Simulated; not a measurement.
# HoClAu2, PBE: a self-consistent calculation at fixed positions

Program: an electronic-structure code (development build), plane waves with its own PAW datasets. The cell is a known structure type with other elements put in, then strained and with its atoms displaced. It was generated, and needn't be a real material.

## Input

Lengths are in Å, energies in eV and positions fractional. Keys for the starting density, mixing and convergence are left out.

```yaml
crystal:
  lattice:
    - [-0.057137, 3.50443, 3.446]
    - [3.498348, -0.07744, 3.466303]
    - [3.436717, 3.463102, -0.015809]
  atoms:
    - { symbol: Ho, position: [0.988481, 0.994683, 0.019018] }
    - { symbol: Cl, position: [0.493642, 0.481473, 0.495562] }
    - { symbol: Au, position: [0.250593, 0.239015, 0.246114] }
    - { symbol: Au, position: [0.757636, 0.748675, 0.739621] }
kpoints:
  mp_grid: { grid: [5, 5, 5], shift: [0.0, 0.5, 0.0] }
magnetization:
  spin_polarized: false
scf:
  occupations: { method: fermi_dirac }
  lower_state_search: "off"
hamiltonian:
  pseudopotentials: { kind: paw }
  xc: pbe
basis:
  ecutwfc: 420
```

## Result

- Free energy: -38696.9816 eV per cell, -9674.2454 eV per atom (its zero depends on the PAW datasets)
- Energy extrapolated to zero smearing: -38696.6217 eV per cell
- Valence electrons: 66
- k-points at the start of the run: 63
- Spin: not polarised

Electrons near each atom are the smooth valence density's integral over a sphere (radii in Å: Ho 1.40, Cl 1.28, Au 1.40). The spheres may overlap, only waves up to 11 Å⁻¹ are summed, and the values aren't ionic charges.

| Atom | Electrons |
|---|---|
| Ho 1 | 18.90 |
| Cl 2 | 6.13 |
| Au 3 | 17.82 |
| Au 4 | 17.82 |

Long-wave Fourier components of the smooth valence density, as its integral over the cell times exp(-iG·r), in electrons:

| h k l | d, Å | Re | Im |
|---|---|---|---|
| 0 1 0 | 4.095 | 12.2 | 0.01 |
| 1 0 0 | 4.063 | 11.8 | 0.95 |
| 0 0 1 | 4.001 | 10.5 | -2.06 |
| 1 1 1 | 3.977 | 10.3 | -1.14 |
| 1 0 1 | 3.521 | -7.46 | -0.94 |
| 0 1 1 | 3.495 | -7.40 | -2.92 |
| 1 1 0 | 3.464 | -7.43 | 1.87 |
| 1 -1 0 | 2.523 | 34.1 | -1.00 |
| 0 1 -1 | 2.482 | 33.4 | 1.89 |
| 1 2 1 | 2.461 | 33.0 | 2.80 |
| 1 0 -1 | 2.459 | 32.9 | 0.90 |
| 2 1 1 | 2.457 | 33.0 | 1.84 |
| 1 1 2 | 2.439 | 32.6 | 0.92 |
| 1 -1 1 | 2.145 | 7.96 | -0.73 |

This state isn't known to be the ground state.
